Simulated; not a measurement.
# Dy2, PBE: a self-consistent calculation at fixed positions

Program: an electronic-structure code (development build), plane waves with its own PAW datasets. The cell is a known structure type with other elements put in, then strained and with its atoms displaced. It was generated, and needn't be a real material.

## Input

Lengths are in Å, energies in eV and positions fractional. Keys for the starting density, mixing and convergence are left out.

```yaml
crystal:
  lattice:
    - [3.750012, -0.00104, -6.8e-05]
    - [-1.875906, 3.246335, -0.000949]
    - [-0.000108, -0.001802, 5.941643]
  atoms:
    - { symbol: Dy, position: [0.373953, 0.769512, 0.220356] }
    - { symbol: Dy, position: [0.639508, 0.239263, 0.762833] }
kpoints:
  mp_grid: { grid: [6, 6, 3], shift: [0.0, 0.0, 0.0] }
magnetization:
  spin_polarized: false
scf:
  occupations: { method: fermi_dirac }
  lower_state_search: "off"
hamiltonian:
  pseudopotentials: { kind: paw }
  xc: pbe
basis:
  ecutwfc: 420
```

## Result

- Free energy: -21203.5693 eV per cell, -10601.7846 eV per atom (its zero depends on the PAW datasets)
- Energy extrapolated to zero smearing: -21202.8055 eV per cell
- Valence electrons: 40
- k-points at the start of the run: 56
- Spin: not polarised

Electrons near each atom are the smooth valence density's integral over a sphere (radii in Å: Dy 1.40). The spheres may overlap, only waves up to 11 Å⁻¹ are summed, and the values aren't ionic charges.

| Atom | Electrons |
|---|---|
| Dy 1 | 17.89 |
| Dy 2 | 17.89 |

Long-wave Fourier components of the smooth valence density, as its integral over the cell times exp(-iG·r), in electrons:

| h k l | d, Å | Re | Im |
|---|---|---|---|
| 0 0 1 | 5.942 | 4.66 | 0.25 |
| 1 -1 0 | 3.248 | -21.3 | 0.31 |
| 1 0 0 | 3.246 | -17.9 | 0.76 |
| 0 1 0 | 3.246 | 2.56 | -0.07 |
| 0 0 2 | 2.971 | -24.0 | -2.55 |
| 1 -1 1 | 2.850 | 11.9 | 0.45 |
| 1 -1 -1 | 2.850 | -17.1 | 1.15 |
| 1 0 -1 | 2.849 | 15.7 | -1.49 |
| 0 1 -1 | 2.849 | -23.7 | 1.91 |
| 1 0 1 | 2.849 | -20.1 | -0.21 |
| 0 1 1 | 2.848 | 24.4 | 0.62 |
| 1 -1 2 | 2.192 | 18.1 | 1.65 |
| 0 1 -2 | 2.192 | -6.79 | 0.91 |
| 1 0 -2 | 2.192 | 16.3 | -2.43 |

This state isn't known to be the ground state.
